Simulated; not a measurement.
# BaAg2S2, PBE: a self-consistent calculation at fixed positions

Program: an electronic-structure code (development build), plane waves with its own PAW datasets. The cell is strained, with displaced atoms. It was generated, and needn't be a real material.

## Input

Lengths are in Å, energies in eV and positions fractional. Keys for the starting density, mixing and convergence are left out.

```yaml
crystal:
  lattice:
    - [4.458052, -0.002173, 0.012859]
    - [-2.230908, 3.888361, 0.0045]
    - [0.021092, 0.020701, 7.375946]
  atoms:
    - { symbol: Ba, position: [0.992469, 0.997916, 0.98688] }
    - { symbol: Ag, position: [0.319789, 0.636448, 0.620814] }
    - { symbol: Ag, position: [0.681531, 0.342231, 0.368126] }
    - { symbol: S, position: [0.33926, 0.657946, 0.232074] }
    - { symbol: S, position: [0.704455, 0.385505, 0.743772] }
kpoints:
  mp_grid: { grid: [5, 5, 3], shift: [0.5, 0.5, 0.5] }
magnetization:
  spin_polarized: false
scf:
  occupations: { method: fermi_dirac }
  lower_state_search: "off"
hamiltonian:
  pseudopotentials: { kind: paw }
  xc: pbe
basis:
  ecutwfc: 420
```

## Result

- Free energy: -22939.0833 eV per cell, -4587.8167 eV per atom (its zero depends on the PAW datasets)
- Energy extrapolated to zero smearing: -22939.0833 eV per cell
- Valence electrons: 60
- k-points at the start of the run: 38
- Spin: not polarised

Electrons near each atom are the smooth valence density's integral over a sphere (radii in Å: Ba 1.40, Ag 1.40, S 1.32). The spheres may overlap, only waves up to 11 Å⁻¹ are summed, and the values aren't ionic charges.

| Atom | Electrons |
|---|---|
| Ba 1 | 7.38 |
| Ag 2 | 17.94 |
| Ag 3 | 17.90 |
| S 4 | 5.25 |
| S 5 | 5.30 |

Long-wave Fourier components of the smooth valence density, as the integral over the cell of the density times exp(-iG·r), in electrons:

| h k l | d, Å | Re | Im |
|---|---|---|---|
| 0 0 1 | 7.376 | -16.3 | -0.18 |
| 0 1 0 | 3.887 | -17.5 | -0.44 |
| 1 -1 0 | 3.869 | -11.9 | 1.16 |
| 1 0 0 | 3.866 | -10.4 | 0.71 |
| 0 0 2 | 3.688 | -2.88 | -0.32 |
| 0 1 1 | 3.447 | 4.95 | -0.27 |
| 1 0 1 | 3.435 | 24.2 | 1.73 |
| 0 1 -1 | 3.431 | 26.6 | 1.67 |
| 1 -1 1 | 3.429 | 1.76 | 1.24 |
| 1 -1 -1 | 3.423 | 24.5 | -2.52 |
| 1 0 -1 | 3.413 | 0.20 | -1.00 |
| 0 1 2 | 2.683 | 24.3 | 3.06 |
| 1 0 2 | 2.679 | -16.8 | -0.77 |
| 1 -1 2 | 2.672 | 25.4 | 0.82 |

This state isn't known to be the ground state.
